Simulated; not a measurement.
# Mo2As4, PBE +U with spin-orbit coupling: a self-consistent calculation at fixed positions

Program: an electronic-structure code (development build), plane waves with its own PAW datasets. The cell is strained, with displaced atoms. It was generated, and needn't be a real material.

## Input

Lengths are in Å, energies in eV and positions fractional. Keys for the starting density, mixing and convergence are left out.

```yaml
crystal:
  lattice:
    - [0.003503, 3.120981, 0.005934]
    - [4.679238, -1.555679, 0.065764]
    - [-0.875228, 1.547597, -6.73707]
  atoms:
    - { symbol: Mo, position: [0.903474, 0.389956, 0.708074], spin: 2, spin_axis: [1.0, 0.0, 0.0] }
    - { symbol: Mo, position: [0.1137, 0.584658, 0.283363], spin: 2, spin_axis: [-0.5, 0.86602, 0.0] }
    - { symbol: As, position: [0.168881, 0.269513, 0.953113] }
    - { symbol: As, position: [0.83116, 0.757127, 0.030686] }
    - { symbol: As, position: [0.546856, 0.813932, 0.603281] }
    - { symbol: As, position: [0.393843, 0.199255, 0.37282] }
kpoints:
  mp_grid: { grid: [6, 4, 3], shift: [0.5, 0.5, 0.0] }
magnetization:
  noncollinear: true
  spin_orbit: true
scf:
  occupations: { method: fermi_dirac }
hamiltonian:
  pseudopotentials: { kind: paw_fr }
  xc: pbe
  hubbard:
    projectors: all-electron-ortho-atomic
    sites: [{ species: Mo, l: d, u_eff: 1.4 }]
basis:
  ecutwfc: 420
```

## Result

- Free energy: -29336.3418 eV per cell, -4889.3903 eV per atom (its zero depends on the PAW datasets)
- Energy extrapolated to zero smearing: -29336.2992 eV per cell
- Valence electrons: 88
- k-points at the start of the run: 72
- Spin: spinor wavefunctions, with every site's spin moment under 0.01 μB

Electrons near each atom are the smooth valence density's integral over a sphere (radii in Å: Mo 1.40, As 1.40). The spheres may overlap, only waves up to 11 Å⁻¹ are summed, and the values aren't ionic charges.

| Atom | Electrons |
|---|---|
| Mo 1 | 13.00 |
| Mo 2 | 12.95 |
| As 3 | 14.57 |
| As 4 | 14.34 |
| As 5 | 14.17 |
| As 6 | 14.26 |

Eigenvalues of the Hubbard occupation matrices (spin and orbital together):

- Mo 1 4d: 0.49 0.49 0.53 0.53 0.55 0.55 0.58 0.58 0.64 0.64
- Mo 2 4d: 0.50 0.50 0.53 0.53 0.55 0.55 0.58 0.58 0.61 0.62

Long-wave Fourier components of the smooth valence density, as its integral over the cell times exp(-iG·r), in electrons:

| h k l | d, Å | Re | Im |
|---|---|---|---|
| 0 0 1 | 6.726 | 0.32 | -0.33 |
| 0 1 0 | 4.633 | -9.77 | -1.71 |
| 0 1 -1 | 4.100 | -5.55 | -0.48 |
| 0 1 1 | 3.583 | -1.60 | 0.63 |
| 0 0 2 | 3.363 | 6.06 | 1.53 |
| 0 1 -2 | 2.929 | -12.0 | 5.57 |
| 1 0 0 | 2.920 | 4.39 | -3.89 |
| 1 -1 1 | 2.913 | 3.81 | -2.99 |
| 1 -1 0 | 2.862 | 4.25 | 3.92 |
| 1 0 1 | 2.861 | 8.55 | 2.82 |
| 0 1 2 | 2.553 | 31.0 | 2.83 |
| 1 0 -1 | 2.528 | 27.0 | 1.23 |
| 1 -1 2 | 2.518 | 36.1 | 7.27 |
| 1 -1 -1 | 2.421 | 28.0 | 1.67 |

This state isn't known to be the ground state.
